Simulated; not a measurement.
# Tl2Se3PtAl2, PBE: a self-consistent calculation at fixed positions

Program: an electronic-structure code (development build), plane waves with its own PAW datasets. The cell is a crystal's, with a point defect. It was generated, and needn't be a real material.

## Input

Lengths are in Å, energies in eV and positions fractional. Keys for the starting density, mixing and convergence are left out.

```yaml
crystal:
  lattice:
    - [0.07894, 0.019319, 6.232126]
    - [3.971169, -4.011219, 3.154386]
    - [3.923905, 4.042895, -3.052905]
  atoms:
    - { symbol: Tl, position: [0.212324, 0.031977, 0.02344] }
    - { symbol: Tl, position: [0.735008, 0.03803, 0.990723] }
    - { symbol: Se, position: [0.676061, 0.503032, 0.827732] }
    - { symbol: Se, position: [0.193431, 0.185721, 0.54214] }
    - { symbol: Se, position: [0.378358, 0.513944, 0.211466] }
    - { symbol: Pt, position: [0.824901, 0.844423, 0.496067] }
    - { symbol: Al, position: [0.724655, 0.52331, 0.449617] }
    - { symbol: Al, position: [0.243383, 0.515111, 0.494698] }
kpoints:
  mp_grid: { grid: [4, 3, 3], shift: [0.5, 0.0, 0.5] }
magnetization:
  spin_polarized: true
scf:
  occupations: { method: fermi_dirac }
hamiltonian:
  pseudopotentials: { kind: paw }
  xc: pbe
total_charge: -1
basis:
  ecutwfc: 420
```

## Result

- Free energy: -52886.8141 eV per cell, -6610.8518 eV per atom (its zero depends on the PAW datasets)
- Energy extrapolated to zero smearing: -52886.7767 eV per cell
- Valence electrons: 99
- k-points at the start of the run: 18
- Spin: collinear, with every site's spin moment under 0.01 μB

Electrons near each atom are the smooth valence density's integral over a sphere (radii in Å: Tl 1.40, Se 1.40, Pt 1.40, Al 1.40). The spheres may overlap, only waves up to 11 Å⁻¹ are summed, and the values aren't ionic charges.

| Atom | Electrons |
|---|---|
| Tl 1 | 11.28 |
| Tl 2 | 11.30 |
| Se 3 | 15.06 |
| Se 4 | 15.10 |
| Se 5 | 15.42 |
| Pt 6 | 17.02 |
| Al 7 | 2.83 |
| Al 8 | 2.39 |

Long-wave Fourier components of the smooth valence density, as its integral over the cell times exp(-iG·r), in electrons:

| h k l | d, Å | Re | Im |
|---|---|---|---|
| 0 0 1 | 5.666 | -1.69 | 0.56 |
| 0 1 0 | 5.622 | 2.91 | -2.67 |
| 1 1 0 | 4.952 | 1.28 | -0.35 |
| 1 0 0 | 4.947 | -3.28 | 3.44 |
| 1 1 -1 | 4.918 | 4.29 | -0.17 |
| 1 0 -1 | 4.831 | 2.78 | -1.88 |
| 0 1 -1 | 4.037 | -5.95 | -5.46 |
| 0 1 1 | 3.946 | 2.19 | -1.95 |
| 1 0 1 | 3.144 | -26.9 | 7.40 |
| 1 1 1 | 3.123 | 35.3 | -11.7 |
| 2 1 -1 | 3.115 | 29.2 | -10.1 |
| 1 2 -1 | 3.114 | 35.8 | -5.06 |
| 1 2 0 | 3.101 | -33.9 | 8.72 |
| 1 1 -2 | 3.098 | -26.3 | -1.01 |

This state isn't known to be the ground state.
